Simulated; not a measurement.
# HgSe, PBE: a self-consistent calculation at fixed positions

Program: an electronic-structure code (development build), plane waves with its own PAW datasets. The cell is a known structure type with other elements put in, at an estimated volume. It was generated, and needn't be a real material.

## Input

Lengths are in Å, energies in eV and positions fractional. Keys for the starting density, mixing and convergence are left out.

```yaml
crystal:
  lattice:
    - [0.0, 3.18625, 3.18625]
    - [3.18625, 0.0, 3.18625]
    - [3.18625, 3.18625, 0.0]
  atoms:
    - { symbol: Hg, position: [0.25, 0.25, 0.25] }
    - { symbol: Se, position: [0.0, 0.0, 0.0] }
kpoints:
  mp_grid: { grid: [5, 5, 5], shift: [0.0, 0.0, 0.0] }
magnetization:
  spin_polarized: false
scf:
  occupations: { method: fermi_dirac }
  lower_state_search: "off"
hamiltonian:
  pseudopotentials: { kind: paw }
  xc: pbe
basis:
  ecutwfc: 420
```

## Result

- Free energy: -19282.9248 eV per cell, -9641.4624 eV per atom (its zero depends on the PAW datasets)
- Energy extrapolated to zero smearing: -19282.9220 eV per cell
- Valence electrons: 36
- k-points at the start of the run: 10
- Spin: not polarised

Electrons near each atom are the smooth valence density's integral over a sphere (radii in Å: Hg 1.40, Se 1.40). The spheres may overlap, only waves up to 11 Å⁻¹ are summed, and the values aren't ionic charges.

| Atom | Electrons |
|---|---|
| Hg 1 | 18.49 |
| Se 2 | 14.90 |

Long-wave Fourier components of the smooth valence density, as its integral over the cell times exp(-iG·r), in electrons:

| h k l | d, Å | Re | Im |
|---|---|---|---|
| 0 0 1 | 3.679 | 12.2 | -14.4 |
| 0 1 0 | 3.679 | 12.2 | -14.4 |
| 1 0 0 | 3.679 | 12.2 | -14.4 |
| 1 1 1 | 3.679 | 12.2 | 14.4 |
| 0 1 1 | 3.186 | -1.82 | 0.00 |
| 1 0 1 | 3.186 | -1.82 | 0.00 |
| 1 1 0 | 3.186 | -1.82 | 0.00 |
| 1 2 1 | 2.253 | 17.9 | 0.00 |
| 2 1 1 | 2.253 | 17.9 | 0.00 |
| 0 1 -1 | 2.253 | 17.9 | 0.00 |
| 1 0 -1 | 2.253 | 17.9 | 0.00 |
| 1 1 2 | 2.253 | 17.9 | 0.00 |
| 1 -1 0 | 2.253 | 17.9 | 0.00 |
| 0 1 2 | 1.921 | 7.43 | 7.27 |

This state isn't known to be the ground state.
